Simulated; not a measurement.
# Bi4Cl4S4, a composed functional: a self-consistent calculation at fixed positions

Program: an electronic-structure code (development build), plane waves with its own PAW datasets. The cell is disordered. It was generated, and needn't be a real material.

## Input

Lengths are in Å, energies in eV and positions fractional. Keys for the starting density, mixing and convergence are left out.

```yaml
crystal:
  lattice:
    - [6.911552, 0.52444, 1.414244]
    - [-0.117662, 7.543821, 0.80482]
    - [0.588485, -0.456412, 5.989891]
  atoms:
    - { symbol: Bi, position: [0.257527, 0.594849, 0.553072] }
    - { symbol: Bi, position: [0.913477, 0.231677, 0.101766] }
    - { symbol: Bi, position: [0.622782, 0.252959, 0.757139] }
    - { symbol: Bi, position: [0.855416, 0.858328, 0.837501] }
    - { symbol: Cl, position: [0.476646, 0.252107, 0.336191] }
    - { symbol: Cl, position: [0.260753, 0.435614, 0.094852] }
    - { symbol: Cl, position: [0.264924, 0.778554, 0.986991] }
    - { symbol: Cl, position: [0.21049, 0.030672, 0.29967] }
    - { symbol: S, position: [0.866833, 0.532695, 0.44999] }
    - { symbol: S, position: [0.264139, 0.071878, 0.718438] }
    - { symbol: S, position: [0.621949, 0.560354, 0.121881] }
    - { symbol: S, position: [0.556757, 0.876044, 0.364926] }
kpoints:
  mp_grid: { grid: [3, 3, 3], shift: [0.5, 0.5, 0.0] }
magnetization:
  spin_polarized: false
scf:
  occupations: { method: fermi_dirac, width: 0.0475 }
  lower_state_search: "off"
hamiltonian:
  pseudopotentials: { kind: paw }
  xc: { exchange: { b88: 0.65, rpbe: 0.35 }, correlation: lyp }
basis:
  ecutwfc: 420
```

## Result

- Free energy: -57620.1101 eV per cell, -4801.6758 eV per atom (its zero depends on the PAW datasets)
- Energy extrapolated to zero smearing: -57620.0686 eV per cell
- Valence electrons: 112
- k-points at the start of the run: 14
- Spin: not polarised

Electrons near each atom are the smooth valence density's integral over a sphere (radii in Å: Bi 1.40, Cl 1.28, S 1.32). The spheres may overlap, only waves up to 11 Å⁻¹ are summed, and the values aren't ionic charges.

| Atom | Electrons |
|---|---|
| Bi 1 | 12.52 |
| Bi 2 | 12.59 |
| Bi 3 | 12.60 |
| Bi 4 | 12.61 |
| Cl 5 | 6.22 |
| Cl 6 | 6.20 |
| Cl 7 | 6.13 |
| Cl 8 | 6.16 |
| S 9 | 5.03 |
| S 10 | 5.01 |
| S 11 | 5.04 |
| S 12 | 4.97 |

Long-wave Fourier components of the smooth valence density, as its integral over the cell times exp(-iG·r), in electrons:

| h k l | d, Å | Re | Im |
|---|---|---|---|
| 0 1 0 | 7.563 | -1.47 | -7.90 |
| 1 0 0 | 6.755 | -1.90 | -2.03 |
| 0 0 1 | 5.780 | 5.78 | 2.18 |
| 1 1 0 | 5.237 | 14.5 | 10.6 |
| 1 0 1 | 5.188 | 2.80 | 11.0 |
| 1 -1 0 | 4.861 | -5.13 | 0.36 |
| 0 1 1 | 4.606 | 0.49 | -0.07 |
| 0 1 -1 | 4.580 | 13.4 | -10.8 |
| 1 1 1 | 4.409 | -13.7 | 0.00 |
| 1 -1 1 | 4.158 | 16.2 | 5.52 |
| 1 0 -1 | 3.877 | 16.6 | 10.8 |
| 0 2 0 | 3.782 | -10.8 | -1.10 |
| 1 1 -1 | 3.506 | 27.0 | -10.2 |
| 1 2 0 | 3.410 | -9.38 | -14.6 |

This state isn't known to be the ground state.
